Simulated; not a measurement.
# CdBr2, r2SCAN: a self-consistent calculation at fixed positions

Program: an electronic-structure code (development build), plane waves with its own PAW datasets. The cell is a known structure type with other elements put in, at an estimated volume. It was generated, and needn't be a real material.

## Input

Lengths are in Å, energies in eV and positions fractional. Keys for the starting density, mixing and convergence are left out.

```yaml
crystal:
  lattice:
    - [1.264221, -3.887414, 0.0]
    - [0.0, 2.149272, -3.477195]
    - [6.608903, 0.0, 0.0]
  atoms:
    - { symbol: Cd, position: [0.0, 0.0, 0.0], spin: 0.3333 }
    - { symbol: Br, position: [0.5, 0.75, 0.75], spin: 0.3333 }
    - { symbol: Br, position: [0.5, 0.25, 0.25], spin: 0.3333 }
kpoints:
  mp_grid: { grid: [5, 5, 3], shift: [0.0, 0.0, 0.5] }
magnetization:
  spin_polarized: true
scf:
  occupations: { method: fermi_dirac, width: 0.0278 }
hamiltonian:
  pseudopotentials: { kind: paw }
  xc: r2scan
basis:
  ecutwfc: 500
total_charge: 1.0
```

## Result

- Free energy: -13860.3796 eV per cell, -4620.1265 eV per atom (its zero depends on the PAW datasets)
- Energy extrapolated to zero smearing: -13860.3751 eV per cell
- Valence electrons: 33
- k-points at the start of the run: 38 (the crystal's symmetry wasn't imposed)
- Spin: collinear
- Total spin moment of the cell: about 1.0 μB

Electrons near each atom are the smooth valence density's integral over a sphere (radii in Å: Cd 1.40, Br 1.40). The spheres may overlap, only waves up to 11 Å⁻¹ are summed, and the values aren't ionic charges. The spin moments are the program's own, from other spheres that don't overlap.

| Atom | Electrons | Spin moment, μB |
|---|---|---|
| Cd 1 | 18.40 | 0.03 |
| Br 2 | 5.80 | 0.41 |
| Br 3 | 5.80 | 0.41 |

Long-wave Fourier components of the smooth valence density, as its integral over the cell times exp(-iG·r), in electrons:

| h k l | d, Å | Re | Im |
|---|---|---|---|
| 0 0 1 | 6.173 | 17.7 | 0.00 |
| 0 1 0 | 3.477 | 14.5 | 0.00 |
| 1 0 1 | 3.477 | 14.5 | 0.00 |
| 1 -1 0 | 3.477 | 14.5 | 0.00 |
| 1 0 0 | 3.307 | 7.69 | 0.00 |
| 0 1 1 | 3.307 | 7.69 | 0.00 |
| 1 -1 1 | 3.307 | 7.69 | 0.00 |
| 0 0 2 | 3.087 | 7.83 | 0.00 |
| 0 1 -1 | 2.812 | 17.7 | 0.00 |
| 1 0 2 | 2.812 | 17.7 | 0.00 |
| 1 -1 -1 | 2.812 | 17.7 | 0.00 |
| 1 0 -1 | 2.559 | 11.8 | 0.00 |
| 0 1 2 | 2.559 | 11.8 | 0.00 |
| 1 -1 2 | 2.559 | 11.8 | 0.00 |

This state isn't known to be the ground state.
